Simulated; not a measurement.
# Nb2S2Cl, PBEsol with spin-orbit coupling: a self-consistent calculation at fixed positions

Program: an electronic-structure code (development build), plane waves with its own PAW datasets. The cell is a known structure type with other elements put in, then strained and with its atoms displaced. It was generated, and needn't be a real material.

## Input

Lengths are in Å, energies in eV and positions fractional. Keys for the starting density, mixing and convergence are left out.

```yaml
crystal:
  lattice:
    - [1.762037, 3.051068, -0.002919]
    - [-1.764075, 3.052245, 0.000519]
    - [-0.008235, -2.038031, 9.149424]
  atoms:
    - { symbol: Nb, position: [0.409197, 0.398984, 0.134307], spin: 1, spin_axis: [-0.00088, -0.21742, 0.97608] }
    - { symbol: Nb, position: [0.664336, 0.667196, 0.895894], spin: 1, spin_axis: [-0.00088, -0.21742, 0.97608] }
    - { symbol: S, position: [0.246154, 0.24817, 0.677125] }
    - { symbol: S, position: [0.774709, 0.756093, 0.30692] }
    - { symbol: Cl, position: [0.018901, 0.997635, 0.993942] }
kpoints:
  mp_grid: { grid: [6, 6, 2], shift: [0.5, 0.5, 0.5] }
magnetization:
  noncollinear: true
  spin_orbit: true
scf:
  occupations: { method: fermi_dirac }
hamiltonian:
  pseudopotentials: { kind: paw_fr }
  xc: pbesol
basis:
  ecutwfc: 420
```

## Result

- Free energy: -11823.7497 eV per cell, -2364.7499 eV per atom (its zero depends on the PAW datasets)
- Energy extrapolated to zero smearing: -11823.6949 eV per cell
- Valence electrons: 45
- k-points at the start of the run: 72
- Spin: spinor wavefunctions, with every site's spin moment under 0.01 μB

Electrons near each atom are the smooth valence density's integral over a sphere (radii in Å: Nb 1.40, S 1.32, Cl 1.28). The spheres may overlap, only waves up to 11 Å⁻¹ are summed, and the values aren't ionic charges.

| Atom | Electrons |
|---|---|
| Nb 1 | 11.64 |
| Nb 2 | 11.93 |
| S 3 | 5.02 |
| S 4 | 5.28 |
| Cl 5 | 7.21 |

Long-wave Fourier components of the smooth valence density, as its integral over the cell times exp(-iG·r), in electrons:

| h k l | d, Å | Re | Im |
|---|---|---|---|
| 0 0 1 | 9.149 | 19.4 | -1.59 |
| 0 0 2 | 4.574 | 0.75 | -0.48 |
| 0 0 3 | 3.050 | 0.25 | 3.62 |
| 0 1 0 | 3.036 | -5.39 | 2.05 |
| 1 1 -1 | 3.033 | -4.60 | 2.70 |
| 1 0 0 | 3.033 | -5.44 | 1.83 |
| 1 0 -1 | 2.981 | -1.82 | 0.09 |
| 0 1 -1 | 2.980 | -1.12 | 0.23 |
| 1 1 0 | 2.978 | -2.65 | 0.53 |
| 0 1 1 | 2.792 | -4.71 | 4.11 |
| 1 1 -2 | 2.789 | -5.68 | 1.98 |
| 1 0 1 | 2.787 | -4.79 | 3.74 |
| 1 0 -2 | 2.670 | 13.1 | -1.32 |
| 0 1 -2 | 2.667 | 13.8 | -0.64 |

This state isn't known to be the ground state.
